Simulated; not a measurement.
# Cr3Be12, a composed functional: a self-consistent calculation at fixed positions

Program: an electronic-structure code (development build), plane waves with its own PAW datasets. The cell is a known structure type with other elements put in, at an estimated volume. It was generated, and needn't be a real material.

## Input

Lengths are in Å, energies in eV and positions fractional. Keys for the starting density, mixing and convergence are left out.

```yaml
crystal:
  lattice:
    - [4.473841, 0.0, 0.0]
    - [2.23692, -7.552545, 0.0]
    - [0.797031, 0.0, -4.361097]
  atoms:
    - { symbol: Cr, position: [0.28855, 0.2735, 0.1911] }
    - { symbol: Cr, position: [0.56205, 0.7265, 0.1911] }
    - { symbol: Be, position: [0.2655, 0.0, 0.0048] }
    - { symbol: Cr, position: [0.7728, 0.0, 0.8505] }
    - { symbol: Be, position: [0.6177, 0.0, 0.3647] }
    - { symbol: Be, position: [0.8149, 0.2366, 0.0771] }
    - { symbol: Be, position: [0.0515, 0.7634, 0.0771] }
    - { symbol: Be, position: [0.4526, 0.2454, 0.6757] }
    - { symbol: Be, position: [0.698, 0.7546, 0.6757] }
    - { symbol: Be, position: [0.0236, 0.153, 0.5442] }
    - { symbol: Be, position: [0.1766, 0.847, 0.5442] }
    - { symbol: Be, position: [0.8379, 0.4672, 0.4379] }
    - { symbol: Be, position: [0.3051, 0.5328, 0.4379] }
    - { symbol: Be, position: [0.9929, 0.4924, 0.924] }
    - { symbol: Be, position: [0.4853, 0.5076, 0.924] }
kpoints:
  mp_grid: { grid: [4, 3, 4], shift: [0.0, 0.5, 0.0] }
magnetization:
  spin_polarized: false
scf:
  occupations: { method: fermi_dirac }
  lower_state_search: "off"
hamiltonian:
  pseudopotentials: { kind: paw }
  xc: { exchange: { pbe: 0.67, b88: 0.33 }, correlation: pbe }
basis:
  ecutwfc: 420
```

## Result

- Free energy: -11247.7433 eV per cell, -749.8496 eV per atom (its zero depends on the PAW datasets)
- Energy extrapolated to zero smearing: -11247.5361 eV per cell
- Valence electrons: 66
- k-points at the start of the run: 26
- Spin: not polarised

Electrons near each atom are the smooth valence density's integral over a sphere (radii in Å: Cr 1.40, Be 1.31). The spheres may overlap, only waves up to 11 Å⁻¹ are summed, and the values aren't ionic charges.

| Atom | Electrons |
|---|---|
| Cr 1 | 13.90 |
| Cr 2 | 13.90 |
| Be 3 | 2.17 |
| Cr 4 | 14.05 |
| Be 5 | 2.18 |
| Be 6 | 2.20 |
| Be 7 | 2.20 |
| Be 8 | 2.16 |
| Be 9 | 2.16 |
| Be 10 | 2.25 |
| Be 11 | 2.25 |
| Be 12 | 2.07 |
| Be 13 | 2.07 |
| Be 14 | 2.14 |
| Be 15 | 2.14 |

Long-wave Fourier components of the smooth valence density, as its integral over the cell times exp(-iG·r), in electrons:

| h k l | d, Å | Re | Im |
|---|---|---|---|
| 0 1 0 | 7.553 | 8.31 | 0.00 |
| 0 0 1 | 4.361 | 14.2 | -11.3 |
| 1 0 0 | 4.225 | -10.6 | 4.22 |
| 1 1 0 | 4.225 | -10.6 | 4.22 |
| 0 1 1 | 3.777 | 4.60 | 11.1 |
| 0 1 -1 | 3.777 | 4.60 | -11.1 |
| 0 2 0 | 3.776 | -8.77 | 0.00 |
| 1 0 1 | 3.336 | -16.3 | 15.1 |
| 1 1 1 | 3.336 | -16.3 | 15.1 |
| 1 2 0 | 3.314 | 15.9 | 16.9 |
| 1 -1 0 | 3.314 | 15.9 | 16.9 |
| 0 2 1 | 2.855 | -0.76 | 22.7 |
| 0 2 -1 | 2.855 | -0.76 | -22.7 |
| 1 2 1 | 2.829 | 4.97 | -3.35 |

This state isn't known to be the ground state.
